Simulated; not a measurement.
# Cu6Ge2, r2SCAN: a self-consistent calculation at fixed positions

Program: an electronic-structure code (development build), plane waves with its own PAW datasets. The cell is a known structure type with other elements put in, at an estimated volume. It was generated, and needn't be a real material.

## Input

Lengths are in Å, energies in eV and positions fractional. Keys for the starting density, mixing and convergence are left out.

```yaml
crystal:
  lattice:
    - [5.219833, 0.0, 0.0]
    - [0.0, 4.10741, 0.0]
    - [0.0, 0.0, 4.506741]
  atoms:
    - { symbol: Cu, position: [0.0, 0.5, 0.667] }
    - { symbol: Cu, position: [0.5, 0.0, 0.333] }
    - { symbol: Ge, position: [0.0, 0.0, 0.333] }
    - { symbol: Ge, position: [0.5, 0.5, 0.667] }
    - { symbol: Cu, position: [0.25, 0.0, 0.833] }
    - { symbol: Cu, position: [0.75, 0.0, 0.833] }
    - { symbol: Cu, position: [0.75, 0.5, 0.167] }
    - { symbol: Cu, position: [0.25, 0.5, 0.167] }
kpoints:
  mp_grid: { grid: [4, 5, 4], shift: [0.0, 0.0, 0.0] }
magnetization:
  spin_polarized: false
scf:
  occupations: { method: cold, width: 0.0492 }
  lower_state_search: "off"
hamiltonian:
  pseudopotentials: { kind: paw }
  xc: r2scan
basis:
  ecutwfc: 500
```

## Result

- Free energy: -48393.0652 eV per cell, -6049.1332 eV per atom (its zero depends on the PAW datasets)
- Energy extrapolated to zero smearing: -48393.0655 eV per cell
- Valence electrons: 142
- k-points at the start of the run: 27
- Spin: not polarised

Electrons near each atom are the smooth valence density's integral over a sphere (radii in Å: Cu 1.40, Ge 1.40). The spheres may overlap, only waves up to 11 Å⁻¹ are summed, and the values aren't ionic charges.

| Atom | Electrons |
|---|---|
| Cu 1 | 18.87 |
| Cu 2 | 18.87 |
| Ge 3 | 13.24 |
| Ge 4 | 13.24 |
| Cu 5 | 18.86 |
| Cu 6 | 18.86 |
| Cu 7 | 18.86 |
| Cu 8 | 18.86 |

Long-wave Fourier components of the smooth valence density, as its integral over the cell times exp(-iG·r), in electrons:

| h k l | d, Å | Re | Im |
|---|---|---|---|
| 0 0 1 | 4.507 | 5.13 | 0.00 |
| 1 0 1 | 3.411 | 0.00 | 8.73 |
| 1 0 -1 | 3.411 | 0.00 | -8.73 |
| 1 1 0 | 3.228 | -9.99 | 0.00 |
| 1 -1 0 | 3.228 | -9.99 | 0.00 |
| 0 1 1 | 3.036 | 0.00 | 8.55 |
| 0 1 -1 | 3.036 | 0.00 | -8.55 |
| 1 1 1 | 2.624 | 4.71 | 0.00 |
| 1 1 -1 | 2.624 | 4.71 | 0.00 |
| 1 -1 1 | 2.624 | 4.71 | 0.00 |
| 1 -1 -1 | 2.624 | 4.71 | 0.00 |
| 2 0 0 | 2.610 | -9.45 | 0.00 |
| 2 0 1 | 2.259 | -45.2 | 0.00 |
| 2 0 -1 | 2.259 | -45.2 | 0.00 |

This state isn't known to be the ground state.
